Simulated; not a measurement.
# Nb2Ge2Ce2, a composed functional: a self-consistent calculation at fixed positions

Program: an electronic-structure code (development build), plane waves with its own PAW datasets. The cell is a known structure type with other elements put in, at an estimated volume. It was generated, and needn't be a real material.

## Input

Lengths are in Å, energies in eV and positions fractional. Keys for the starting density, mixing and convergence are left out.

```yaml
crystal:
  lattice:
    - [2.190497, 3.794051, 0.0]
    - [-2.190497, 3.794051, 0.0]
    - [0.0, 0.0, 8.064411]
  atoms:
    - { symbol: Nb, position: [0.3333, 0.3334, 0.25] }
    - { symbol: Nb, position: [0.6666, 0.6667, 0.75] }
    - { symbol: Ge, position: [0.3333, 0.3334, 0.75] }
    - { symbol: Ge, position: [0.6666, 0.6667, 0.25] }
    - { symbol: Ce, position: [0.0, 0.0, 0.0] }
    - { symbol: Ce, position: [0.0, 0.0, 0.5] }
kpoints:
  mp_grid: { grid: [3, 3, 1], shift: [0, 0, 0] }
magnetization:
  spin_polarized: false
scf:
  occupations: { method: fermi_dirac, width: 0.0166 }
hamiltonian:
  pseudopotentials: { kind: paw }
  xc:
    exchange: hjs_pbesol
    correlation: pbesol
    exx: { coeff: 0.181, omega: 0.18 }
basis:
  ecutwfc: 420
```

## Result

The hybrid ran on the mesh above. Its free energy and density were then corrected to a 5×5×3 mesh, by adding the change that a PBEsol run showed between the two meshes.

- Free energy: -30550.5564 eV per cell, -5091.7594 eV per atom (its zero depends on the PAW datasets)
- Valence electrons: 78
- k-points at the start of the run: 4
- Spin: not polarised

Electrons near each atom are the smooth valence density's integral over a sphere (radii in Å: Nb 1.40, Ge 1.40, Ce 1.40). The spheres may overlap, only waves up to 11 Å⁻¹ are summed, and the values aren't ionic charges.

| Atom | Electrons |
|---|---|
| Nb 1 | 11.50 |
| Nb 2 | 11.50 |
| Ge 3 | 13.34 |
| Ge 4 | 13.34 |
| Ce 5 | 9.34 |
| Ce 6 | 9.34 |

Long-wave Fourier components of the smooth valence density, as its integral over the cell times exp(-iG·r), in electrons:

| h k l | d, Å | Re | Im |
|---|---|---|---|
| 0 0 2 | 4.032 | -26.5 | 0.00 |
| 0 1 0 | 3.794 | -6.88 | 0.01 |
| 1 0 0 | 3.794 | -6.88 | -0.01 |
| 1 1 0 | 3.794 | -6.86 | 0.00 |
| 0 1 1 | 3.433 | 4.63 | 0.00 |
| 0 1 -1 | 3.433 | -4.63 | 0.00 |
| 1 0 1 | 3.433 | 4.63 | 0.00 |
| 1 0 -1 | 3.433 | -4.63 | 0.00 |
| 1 1 1 | 3.433 | -4.63 | 0.00 |
| 1 1 -1 | 3.433 | 4.63 | 0.00 |
| 0 1 2 | 2.763 | 23.0 | 0.00 |
| 0 1 -2 | 2.763 | 23.0 | 0.00 |
| 1 0 2 | 2.763 | 23.0 | 0.00 |
| 1 0 -2 | 2.763 | 23.0 | 0.00 |

This state isn't known to be the ground state.
